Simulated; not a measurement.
# Au5Cs, a composed functional: a self-consistent calculation at fixed positions

Program: an electronic-structure code (development build), plane waves with its own PAW datasets. The cell is a known structure type with other elements put in, at an estimated volume. It was generated, and needn't be a real material.

## Input

Lengths are in Å, energies in eV and positions fractional. Keys for the starting density, mixing and convergence are left out.

```yaml
crystal:
  lattice:
    - [5.774664, 0.0, 0.0]
    - [-2.887332, 5.001009, 0.0]
    - [0.0, 0.0, 4.459324]
  atoms:
    - { symbol: Au, position: [0.3333, 0.6667, 0.0] }
    - { symbol: Au, position: [0.6666, 0.3333, 0.0] }
    - { symbol: Au, position: [0.5, 0.0, 0.5] }
    - { symbol: Au, position: [0.5, 0.5, 0.5] }
    - { symbol: Au, position: [0.0, 0.5, 0.5] }
    - { symbol: Cs, position: [0.0, 0.0, 0.0] }
kpoints:
  mp_grid: { grid: [2, 2, 3], shift: [0, 0, 0] }
magnetization:
  spin_polarized: false
scf:
  occupations: { method: cold, width: 0.0541 }
hamiltonian:
  pseudopotentials: { kind: paw }
  xc:
    exchange: pbe
    correlation: pbe
    exx: { coeff: 0.425, omega: 0.289 }
basis:
  ecutwfc: 420
```

## Result

The hybrid ran on the mesh above. Its free energy and density were then corrected to a 4×4×4 mesh, by adding the change that a PBE run showed between the two meshes.

- Free energy: -71451.1758 eV per cell, -11908.5293 eV per atom (its zero depends on the PAW datasets)
- Valence electrons: 104
- k-points at the start of the run: 6
- Spin: not polarised

Electrons near each atom are the smooth valence density's integral over a sphere (radii in Å: Au 1.40, Cs 1.40). The spheres may overlap, only waves up to 11 Å⁻¹ are summed, and the values aren't ionic charges.

| Atom | Electrons |
|---|---|
| Au 1 | 17.95 |
| Au 2 | 17.95 |
| Au 3 | 17.90 |
| Au 4 | 17.89 |
| Au 5 | 17.89 |
| Cs 6 | 6.75 |

Long-wave Fourier components of the smooth valence density, as its integral over the cell times exp(-iG·r), in electrons:

| h k l | d, Å | Re | Im |
|---|---|---|---|
| 0 1 0 | 5.001 | -25.8 | 0.00 |
| 1 0 0 | 5.001 | -25.9 | 0.00 |
| 1 -1 0 | 5.001 | -25.9 | 0.00 |
| 0 0 1 | 4.459 | -9.74 | 0.00 |
| 0 1 1 | 3.328 | 3.60 | 0.00 |
| 0 1 -1 | 3.328 | 3.60 | 0.00 |
| 1 0 1 | 3.328 | 3.60 | 0.00 |
| 1 0 -1 | 3.328 | 3.60 | 0.00 |
| 1 -1 1 | 3.328 | 3.60 | 0.00 |
| 1 -1 -1 | 3.328 | 3.60 | 0.00 |
| 1 1 0 | 2.887 | 14.1 | 0.01 |
| 1 -2 0 | 2.887 | 14.1 | 0.01 |
| 2 -1 0 | 2.887 | 14.1 | 0.01 |
| 0 2 0 | 2.501 | 21.3 | 0.00 |

This state isn't known to be the ground state.
